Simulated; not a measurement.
# AgCd3, PBEsol with spin-orbit coupling: a self-consistent calculation at fixed positions

Program: an electronic-structure code (development build), plane waves with its own PAW datasets. The cell is a known structure type with other elements put in, then strained and with its atoms displaced. It was generated, and needn't be a real material.

## Input

Lengths are in Å, energies in eV and positions fractional. Keys for the starting density, mixing and convergence are left out.

```yaml
crystal:
  lattice:
    - [4.297459, 0.020885, -2.6e-05]
    - [0.020885, 4.38865, 0.010982]
    - [-2.6e-05, 0.010982, 4.327996]
  atoms:
    - { symbol: Ag, position: [0.001986, 0.003726, 0.988871] }
    - { symbol: Cd, position: [0.002474, 0.497961, 0.484246] }
    - { symbol: Cd, position: [0.503351, 0.002434, 0.4987] }
    - { symbol: Cd, position: [0.498608, 0.50339, 0.001092] }
kpoints:
  mp_grid: { grid: [4, 4, 4], shift: [0.0, 0.5, 0.5] }
magnetization:
  noncollinear: true
  spin_orbit: true
scf:
  occupations: { method: fermi_dirac }
hamiltonian:
  pseudopotentials: { kind: paw_fr }
  xc: pbesol
basis:
  ecutwfc: 420
```

## Result

- Free energy: -32084.7380 eV per cell, -8021.1845 eV per atom (its zero depends on the PAW datasets)
- Energy extrapolated to zero smearing: -32084.7141 eV per cell
- Valence electrons: 79
- k-points at the start of the run: 32
- Spin: spinor wavefunctions, with every site's spin moment under 0.01 μB

Electrons near each atom are the smooth valence density's integral over a sphere (radii in Å: Ag 1.40, Cd 1.40). The spheres may overlap, only waves up to 11 Å⁻¹ are summed, and the values aren't ionic charges.

| Atom | Electrons |
|---|---|
| Ag 1 | 18.00 |
| Cd 2 | 18.74 |
| Cd 3 | 18.74 |
| Cd 4 | 18.74 |

Long-wave Fourier components of the smooth valence density, as its integral over the cell times exp(-iG·r), in electrons:

| h k l | d, Å | Re | Im |
|---|---|---|---|
| 0 1 0 | 4.388 | -0.82 | -0.47 |
| 0 0 1 | 4.328 | -0.78 | -0.77 |
| 1 0 0 | 4.297 | -0.82 | -0.24 |
| 0 1 1 | 3.089 | -0.92 | 2.62 |
| 1 1 0 | 3.085 | -0.82 | -0.10 |
| 0 1 -1 | 3.074 | -0.93 | -1.86 |
| 1 -1 0 | 3.056 | -0.82 | 1.01 |
| 1 0 -1 | 3.050 | -0.78 | -0.11 |
| 1 0 1 | 3.049 | -0.80 | -0.60 |
| 1 1 1 | 2.516 | 45.9 | 0.94 |
| 1 1 -1 | 2.508 | 45.7 | -2.91 |
| 1 -1 -1 | 2.500 | 45.6 | -1.85 |
| 1 -1 1 | 2.492 | 45.5 | 1.98 |
| 0 2 0 | 2.194 | 40.1 | -0.93 |

This state isn't known to be the ground state.
